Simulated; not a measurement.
# Br2Ba2H2, r2SCAN: a self-consistent calculation at fixed positions

Program: an electronic-structure code (development build), plane waves with its own PAW datasets. The cell is a slab in vacuum. It was generated, and needn't be a real material.

## Input

Lengths are in Å, energies in eV and positions fractional. Keys for the starting density, mixing and convergence are left out.

```yaml
crystal:
  lattice:
    - [4.413281, 0.0, 0.0]
    - [0.689997, -8.745915, 0.0]
    - [0.0, 0.0, 12.313783]
  atoms:
    - { symbol: Br, position: [0.23145, 0.59477, 0.292557] }
    - { symbol: Br, position: [0.744075, 0.691568, 0.032509] }
    - { symbol: Ba, position: [0.242689, 0.93316, 0.143363] }
    - { symbol: Ba, position: [0.729812, 0.349417, 0.175505] }
    - { symbol: H, position: [0.223912, 0.217624, 0.235253] }
    - { symbol: H, position: [0.732377, 0.065597, 0.075541] }
kpoints:
  mp_grid: { grid: [4, 2, 1], shift: [0.0, 0.0, 0.0] }
magnetization:
  spin_polarized: false
scf:
  occupations: { method: fermi_dirac }
  lower_state_search: "off"
hamiltonian:
  pseudopotentials: { kind: paw }
  xc: r2scan
basis:
  ecutwfc: 500
```

## Result

- Free energy: -17554.3045 eV per cell, -2925.7174 eV per atom (its zero depends on the PAW datasets)
- Energy extrapolated to zero smearing: -17554.3045 eV per cell
- Valence electrons: 36
- k-points at the start of the run: 6
- Spin: not polarised

Electrons near each atom are the smooth valence density's integral over a sphere (radii in Å: Br 1.40, Ba 1.40, H 0.66). The spheres may overlap, only waves up to 11 Å⁻¹ are summed, and the values aren't ionic charges.

| Atom | Electrons |
|---|---|
| Br 1 | 6.09 |
| Br 2 | 6.10 |
| Ba 3 | 7.30 |
| Ba 4 | 7.30 |
| H 5 | 0.64 |
| H 6 | 0.63 |

Long-wave Fourier components of the smooth valence density, as the integral over the cell of the density times exp(-iG·r), in electrons:

| h k l | d, Å | Re | Im |
|---|---|---|---|
| 0 0 1 | 12.314 | 15.6 | -24.6 |
| 0 1 0 | 8.746 | -3.86 | 4.98 |
| 0 1 1 | 7.130 | 2.62 | 6.71 |
| 0 1 -1 | 7.130 | 2.45 | 0.16 |
| 0 0 2 | 6.157 | -6.09 | -13.4 |
| 0 1 2 | 5.035 | 1.58 | 0.24 |
| 0 1 -2 | 5.035 | 5.11 | 10.4 |
| 1 0 0 | 4.400 | -0.05 | -0.01 |
| 0 2 0 | 4.373 | -0.12 | 0.41 |
| 1 0 1 | 4.143 | -4.08 | 5.48 |
| 1 0 -1 | 4.143 | 2.95 | 5.82 |
| 0 2 1 | 4.121 | 0.26 | 0.50 |
| 0 2 -1 | 4.121 | -3.77 | 3.58 |
| 0 0 3 | 4.105 | -3.65 | -0.91 |

This state isn't known to be the ground state.
